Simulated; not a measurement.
# Cu3IrS8Yb4, a composed functional: a self-consistent calculation at fixed positions

Program: an electronic-structure code (development build), plane waves with its own PAW datasets. The cell is a crystal's, with a point defect. It was generated, and needn't be a real material.

## Input

Lengths are in Å, energies in eV and positions fractional. Keys for the starting density, mixing and convergence are left out.

```yaml
crystal:
  lattice:
    - [13.420093, -0.096212, -0.099987]
    - [-0.028594, 3.916003, 0.008135]
    - [-0.047307, 0.012951, 6.286786]
  atoms:
    - { symbol: Cu, position: [0.45957, 0.251869, 0.401121] }
    - { symbol: Cu, position: [0.041304, 0.754599, 0.872513] }
    - { symbol: Ir, position: [0.940546, 0.234006, 0.11448] }
    - { symbol: Cu, position: [0.55094, 0.746191, 0.615595] }
    - { symbol: S, position: [0.293563, 0.245588, 0.224307] }
    - { symbol: S, position: [0.222369, 0.769987, 0.725211] }
    - { symbol: S, position: [0.776714, 0.231884, 0.257737] }
    - { symbol: S, position: [0.712513, 0.748738, 0.75715] }
    - { symbol: Yb, position: [0.138715, 0.231803, 0.521768] }
    - { symbol: Yb, position: [0.372435, 0.706755, 0.978895] }
    - { symbol: Yb, position: [0.635254, 0.29762, 0.996507] }
    - { symbol: Yb, position: [0.871757, 0.717634, 0.513003] }
    - { symbol: S, position: [0.460736, 0.271768, 0.73762] }
    - { symbol: S, position: [0.025057, 0.723827, 0.245811] }
    - { symbol: S, position: [0.946101, 0.272888, 0.7565] }
    - { symbol: S, position: [0.546216, 0.745032, 0.255837] }
kpoints:
  mp_grid: { grid: [2, 5, 3], shift: [0.0, 0.5, 0.5] }
magnetization:
  spin_polarized: false
scf:
  occupations: { method: fermi_dirac }
  lower_state_search: "off"
hamiltonian:
  pseudopotentials: { kind: paw }
  xc: { exchange: b88, correlation: lyp }
basis:
  ecutwfc: 420
```

## Result

- Free energy: -94405.9844 eV per cell, -5900.3740 eV per atom (its zero depends on the PAW datasets)
- Energy extrapolated to zero smearing: -94405.6188 eV per cell
- Valence electrons: 218
- k-points at the start of the run: 16
- Spin: not polarised

Electrons near each atom are the smooth valence density's integral over a sphere (radii in Å: Cu 1.40, Ir 1.40, S 1.32, Yb 1.40). The spheres may overlap, only waves up to 11 Å⁻¹ are summed, and the values aren't ionic charges.

| Atom | Electrons |
|---|---|
| Cu 1 | 18.73 |
| Cu 2 | 18.52 |
| Ir 3 | 16.07 |
| Cu 4 | 18.73 |
| S 5 | 5.37 |
| S 6 | 5.48 |
| S 7 | 5.45 |
| S 8 | 5.46 |
| Yb 9 | 22.07 |
| Yb 10 | 22.09 |
| Yb 11 | 22.13 |
| Yb 12 | 22.16 |
| S 13 | 5.62 |
| S 14 | 5.53 |
| S 15 | 5.65 |
| S 16 | 5.48 |

Long-wave Fourier components of the smooth valence density, as its integral over the cell times exp(-iG·r), in electrons:

| h k l | d, Å | Re | Im |
|---|---|---|---|
| 1 0 0 | 13.418 | -3.88 | 3.44 |
| 2 0 0 | 6.709 | 47.0 | 1.44 |
| 0 0 1 | 6.286 | -4.30 | 12.4 |
| 1 0 -1 | 5.725 | -11.4 | -0.85 |
| 1 0 1 | 5.660 | -4.55 | 4.83 |
| 2 0 -1 | 4.622 | -24.6 | -1.18 |
| 2 0 1 | 4.553 | 17.2 | 4.88 |
| 3 0 0 | 4.473 | -3.02 | 4.96 |
| 0 1 0 | 3.916 | -12.0 | 3.91 |
| 1 -1 0 | 3.774 | 9.38 | -9.68 |
| 1 1 0 | 3.744 | 5.74 | 0.16 |
| 3 0 -1 | 3.670 | 85.2 | -7.66 |
| 3 0 1 | 3.619 | 87.1 | -3.17 |
| 2 -1 0 | 3.403 | 23.9 | -13.0 |

This state isn't known to be the ground state.
